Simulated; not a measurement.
# Rb2Mn2Cl6, a composed functional: a self-consistent calculation at fixed positions

Program: an electronic-structure code (development build), plane waves with its own PAW datasets. The cell is a known structure type with other elements put in, at an estimated volume. It was generated, and needn't be a real material.

## Input

Lengths are in Å, energies in eV and positions fractional. Keys for the starting density, mixing and convergence are left out.

```yaml
crystal:
  lattice:
    - [3.50272258, 6.0668925, 0.0]
    - [-3.50272258, 6.0668925, 0.0]
    - [0.0, 0.0, 5.81466241]
  atoms:
    - { symbol: Rb, position: [0.3333, 0.3334, 0.75] }
    - { symbol: Rb, position: [0.6666, 0.6667, 0.25] }
    - { symbol: Mn, position: [0.0, 0.0, 0.0] }
    - { symbol: Mn, position: [0.0, 0.0, 0.5] }
    - { symbol: Cl, position: [0.15432, 0.15432, 0.25] }
    - { symbol: Cl, position: [0.84568, 0.30864, 0.75] }
    - { symbol: Cl, position: [0.69136, 0.15432, 0.25] }
    - { symbol: Cl, position: [0.84568, 0.84568, 0.75] }
    - { symbol: Cl, position: [0.15432, 0.69136, 0.25] }
    - { symbol: Cl, position: [0.30864, 0.84568, 0.75] }
kpoints:
  mp_grid: { grid: [3, 3, 3], shift: [0.0, 0.0, 0.0] }
magnetization:
  spin_polarized: false
scf:
  occupations: { method: fermi_dirac }
  lower_state_search: "off"
hamiltonian:
  pseudopotentials: { kind: paw }
  xc: { exchange: r2scan, correlation: pbe }
basis:
  ecutwfc: 500
```

## Result

- Free energy: -20878.1282 eV per cell, -2087.8128 eV per atom (its zero depends on the PAW datasets)
- Energy extrapolated to zero smearing: -20878.0349 eV per cell
- Valence electrons: 90
- k-points at the start of the run: 8
- Spin: not polarised

Electrons near each atom are the smooth valence density's integral over a sphere (radii in Å: Rb 1.40, Mn 1.40, Cl 1.28). The spheres may overlap, only waves up to 11 Å⁻¹ are summed, and the values aren't ionic charges.

| Atom | Electrons |
|---|---|
| Rb 1 | 7.45 |
| Rb 2 | 7.45 |
| Mn 3 | 14.56 |
| Mn 4 | 14.56 |
| Cl 5 | 6.32 |
| Cl 6 | 6.32 |
| Cl 7 | 6.32 |
| Cl 8 | 6.32 |
| Cl 9 | 6.32 |
| Cl 10 | 6.32 |

Long-wave Fourier components of the smooth valence density, as its integral over the cell times exp(-iG·r), in electrons:

| h k l | d, Å | Re | Im |
|---|---|---|---|
| 0 1 0 | 6.067 | 29.0 | 0.00 |
| 1 0 0 | 6.067 | 29.0 | 0.00 |
| 1 1 0 | 6.067 | 29.0 | 0.00 |
| 0 1 1 | 4.198 | 2.87 | 0.00 |
| 0 1 -1 | 4.198 | -2.87 | 0.00 |
| 1 0 1 | 4.198 | 2.87 | 0.00 |
| 1 0 -1 | 4.198 | -2.87 | 0.00 |
| 1 1 1 | 4.198 | -2.87 | 0.00 |
| 1 1 -1 | 4.198 | 2.87 | 0.00 |
| 1 -1 0 | 3.503 | 24.2 | 0.01 |
| 1 2 0 | 3.503 | 24.2 | 0.00 |
| 2 1 0 | 3.503 | 24.2 | 0.00 |
| 0 2 0 | 3.033 | 6.18 | 0.00 |
| 2 0 0 | 3.033 | 6.18 | 0.00 |

This state isn't known to be the ground state.
